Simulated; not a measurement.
# Se4TiZr, a composed functional: a self-consistent calculation at fixed positions

Program: an electronic-structure code (development build), plane waves with its own PAW datasets. The cell is strained, with displaced atoms. It was generated, and needn't be a real material.

## Input

Lengths are in Å, energies in eV and positions fractional. Keys for the starting density, mixing and convergence are left out.

```yaml
crystal:
  lattice:
    - [6.080451, 0.007025, -0.050584]
    - [0.004225, 3.761734, -0.036981]
    - [-0.051413, -0.062491, 6.36252]
  atoms:
    - { symbol: Se, position: [0.259639, 0.00287, 0.329053], spin: 0.0 }
    - { symbol: Se, position: [0.761309, 0.99672, 0.672811], spin: 0.0 }
    - { symbol: Ti, position: [0.018164, 0.033311, 0.018782], spin: 1.0 }
    - { symbol: Se, position: [0.20456, 0.508021, 0.818452], spin: 0.0 }
    - { symbol: Se, position: [0.739082, 0.484842, 0.190208], spin: 0.0 }
    - { symbol: Zr, position: [0.969244, 0.530406, 0.495259], spin: 0.0 }
kpoints:
  mp_grid: { grid: [2, 3, 2], shift: [0, 0, 0] }
magnetization:
  spin_polarized: true
scf:
  occupations: { method: fermi_dirac }
hamiltonian:
  pseudopotentials: { kind: paw }
  xc: { preset: r2scan0, exx: 0.225 }
basis:
  ecutwfc: 500
```

## Result

The hybrid ran on the mesh above. Its free energy and density were then corrected to a 3×5×3 mesh, by adding the change that an r2SCAN run showed between the two meshes.

- Free energy: -28615.0470 eV per cell, -4769.1745 eV per atom (its zero depends on the PAW datasets)
- Valence electrons: 88
- k-points at the start of the run: 8
- Spin: collinear, with every site's spin moment under 0.01 μB

Electrons near each atom are the smooth valence density's integral over a sphere (radii in Å: Se 1.40, Ti 1.40, Zr 1.40). The spheres may overlap, only waves up to 11 Å⁻¹ are summed, and the values aren't ionic charges.

| Atom | Electrons |
|---|---|
| Se 1 | 15.14 |
| Se 2 | 15.26 |
| Ti 3 | 10.71 |
| Se 4 | 15.24 |
| Se 5 | 15.21 |
| Zr 6 | 10.20 |

Long-wave Fourier components of the smooth valence density, as its integral over the cell times exp(-iG·r), in electrons:

| h k l | d, Å | Re | Im |
|---|---|---|---|
| 0 0 1 | 6.361 | -1.88 | -1.74 |
| 1 0 0 | 6.080 | 22.8 | 1.25 |
| 1 0 -1 | 4.431 | 1.58 | -7.39 |
| 1 0 1 | 4.360 | 2.41 | 1.47 |
| 0 1 0 | 3.761 | 1.02 | -0.87 |
| 0 1 -1 | 3.266 | -4.13 | -2.57 |
| 0 1 1 | 3.210 | -8.31 | -3.35 |
| 1 1 0 | 3.201 | -0.29 | -2.55 |
| 1 -1 0 | 3.196 | -1.84 | -2.32 |
| 0 0 2 | 3.180 | -14.9 | -0.38 |
| 2 0 0 | 3.040 | -29.4 | -3.93 |
| 1 1 -1 | 2.889 | 50.1 | 1.66 |
| 1 -1 1 | 2.865 | -27.6 | 0.85 |
| 1 -1 -1 | 2.846 | 47.3 | 5.38 |

This state isn't known to be the ground state.
